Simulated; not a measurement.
# W2Mn2O8, PBE +U: a self-consistent calculation at fixed positions

Program: an electronic-structure code (development build), plane waves with its own PAW datasets. The cell is a known structure type with other elements put in, at an estimated volume. It was generated, and needn't be a real material.

## Input

Lengths are in Å, energies in eV and positions fractional. Keys for the starting density, mixing and convergence are left out.

```yaml
crystal:
  lattice:
    - [4.60318631, 0.0, 0.0]
    - [0.0154555, 5.53454652, 0.0]
    - [0.28173458, -0.0448258, 5.03901964]
  atoms:
    - { symbol: W, position: [0.0, 0.1867, 0.25], spin: 1.0 }
    - { symbol: W, position: [0.0, 0.8133, 0.75], spin: -1.0 }
    - { symbol: Mn, position: [0.5, 0.6701, 0.25], spin: 4.5 }
    - { symbol: Mn, position: [0.5, 0.3299, 0.75], spin: -4.5 }
    - { symbol: O, position: [0.253, 0.397, 0.3852], spin: 0.0 }
    - { symbol: O, position: [0.747, 0.397, 0.1148], spin: 0.0 }
    - { symbol: O, position: [0.747, 0.603, 0.6148], spin: 0.0 }
    - { symbol: O, position: [0.253, 0.603, 0.8852], spin: 0.0 }
    - { symbol: O, position: [0.226, 0.897, 0.4263], spin: 0.0 }
    - { symbol: O, position: [0.774, 0.897, 0.0737], spin: 0.0 }
    - { symbol: O, position: [0.774, 0.103, 0.5737], spin: 0.0 }
    - { symbol: O, position: [0.226, 0.103, 0.9263], spin: 0.0 }
kpoints:
  mp_grid: { grid: [4, 3, 4], shift: [0.5, 0.0, 0.0] }
magnetization:
  spin_polarized: true
scf:
  occupations: { method: methfessel_paxton, width: 0.0703 }
hamiltonian:
  pseudopotentials: { kind: paw }
  xc: pbe
  hubbard:
    projectors: all-electron-ortho-atomic
    sites:
      - { species: Mn, l: d, u_eff: 3.98 }
      - { species: W, l: d, u_eff: 3.81 }
basis:
  ecutwfc: 420
```

## Result

- Free energy: -33098.7199 eV per cell, -2758.2267 eV per atom (its zero depends on the PAW datasets)
- Energy extrapolated to zero smearing: -33098.7199 eV per cell
- Valence electrons: 106
- k-points at the start of the run: 24
- Spin: collinear
- Total spin moment of the cell: about 0.0 μB

Electrons near each atom are the smooth valence density's integral over a sphere (radii in Å: W 1.40, Mn 1.40, O 0.95). The spheres may overlap, only waves up to 11 Å⁻¹ are summed, and the values aren't ionic charges. The spin moments are the program's own, from other spheres that don't overlap.

| Atom | Electrons | Spin moment, μB |
|---|---|---|
| W 1 | 13.42 | 0.01 |
| W 2 | 13.42 | -0.01 |
| Mn 3 | 14.75 | 3.88 |
| Mn 4 | 14.75 | -3.88 |
| O 5 | 5.83 | -0.01 |
| O 6 | 5.83 | -0.01 |
| O 7 | 5.83 | 0.01 |
| O 8 | 5.83 | 0.01 |
| O 9 | 5.82 | 0.00 |
| O 10 | 5.82 | 0.00 |
| O 11 | 5.82 | 0.00 |
| O 12 | 5.82 | 0.00 |

Long-wave Fourier components of the smooth valence density, as the integral over the cell of the density times exp(-iG·r), in electrons:

| h k l | d, Å | Re | Im |
|---|---|---|---|
| 0 1 0 | 5.534 | -4.04 | 0.00 |
| 1 0 0 | 4.596 | -1.97 | 0.00 |
| 0 1 -1 | 3.743 | -1.54 | 0.00 |
| 0 1 1 | 3.710 | 1.58 | 0.00 |
| 1 1 0 | 3.542 | 19.8 | 0.00 |
| 1 -1 0 | 3.530 | 19.7 | 0.00 |
| 1 -1 1 | 2.959 | 31.4 | 0.00 |
| 1 1 1 | 2.950 | -31.3 | 0.00 |
| 1 1 -1 | 2.848 | 27.6 | 0.00 |
| 1 -1 -1 | 2.827 | -27.4 | 0.00 |
| 0 2 0 | 2.767 | -10.4 | 0.00 |
| 0 0 2 | 2.519 | -18.4 | 0.00 |
| 0 2 -1 | 2.435 | 6.69 | 0.00 |
| 0 2 1 | 2.417 | -6.64 | 0.00 |

This state isn't known to be the ground state.
